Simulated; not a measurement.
# CrRb2F6, revPBE: a self-consistent calculation at fixed positions

Program: an electronic-structure code (development build), plane waves with its own PAW datasets. The cell matches entry 1541454 of the Crystallography Open Database, at 1.031 times its volume per atom.

## Input

Lengths are in Å, energies in eV and positions fractional. Keys for the starting density, mixing and convergence are left out.

```yaml
crystal:
  lattice:
    - [0.0, 4.30534, 4.30534]
    - [4.30534, 0.0, 4.30534]
    - [4.30534, 4.30534, 0.0]
  atoms:
    - { symbol: Cr, position: [0.0, 0.0, 0.0] }
    - { symbol: Rb, position: [0.25, 0.25, 0.25] }
    - { symbol: Rb, position: [0.75, 0.75, 0.75] }
    - { symbol: F, position: [0.798, 0.202, 0.202] }
    - { symbol: F, position: [0.202, 0.798, 0.202] }
    - { symbol: F, position: [0.202, 0.798, 0.798] }
    - { symbol: F, position: [0.798, 0.202, 0.798] }
    - { symbol: F, position: [0.202, 0.202, 0.798] }
    - { symbol: F, position: [0.798, 0.798, 0.202] }
kpoints:
  mp_grid: { grid: [4, 4, 4], shift: [0.0, 0.0, 0.0] }
magnetization:
  spin_polarized: false
scf:
  occupations: { method: fermi_dirac }
  lower_state_search: "off"
hamiltonian:
  pseudopotentials: { kind: paw }
  xc: revpbe
basis:
  ecutwfc: 420
```

## Result

- Free energy: -14790.9099 eV per cell, -1643.4344 eV per atom (its zero depends on the PAW datasets)
- Energy extrapolated to zero smearing: -14790.7219 eV per cell
- Valence electrons: 74
- k-points at the start of the run: 8
- Spin: not polarised

Electrons near each atom are the smooth valence density's integral over a sphere (radii in Å: Cr 1.40, Rb 1.40, F 0.96). The spheres may overlap, only waves up to 11 Å⁻¹ are summed, and the values aren't ionic charges.

| Atom | Electrons |
|---|---|
| Cr 1 | 16.96 |
| Rb 2 | 7.46 |
| Rb 3 | 7.46 |
| F 4 | 6.78 |
| F 5 | 6.78 |
| F 6 | 6.78 |
| F 7 | 6.78 |
| F 8 | 6.78 |
| F 9 | 6.78 |

Long-wave Fourier components of the smooth valence density, as its integral over the cell times exp(-iG·r), in electrons:

| h k l | d, Å | Re | Im |
|---|---|---|---|
| 0 0 1 | 4.971 | 23.1 | 0.00 |
| 0 1 0 | 4.971 | 23.1 | 0.00 |
| 1 0 0 | 4.971 | 23.1 | 0.00 |
| 1 1 1 | 4.971 | 23.1 | 0.00 |
| 0 1 1 | 4.305 | 14.0 | 0.00 |
| 1 0 1 | 4.305 | 14.0 | 0.00 |
| 1 1 0 | 4.305 | 14.0 | 0.00 |
| 0 1 -1 | 3.044 | 10.6 | 0.00 |
| 1 0 -1 | 3.044 | 10.6 | 0.00 |
| 1 1 2 | 3.044 | 10.6 | 0.00 |
| 1 -1 0 | 3.044 | 10.6 | 0.00 |
| 1 2 1 | 3.044 | 10.6 | 0.00 |
| 2 1 1 | 3.044 | 10.6 | 0.00 |
| 0 1 2 | 2.596 | 6.35 | 0.00 |

This state isn't known to be the ground state.
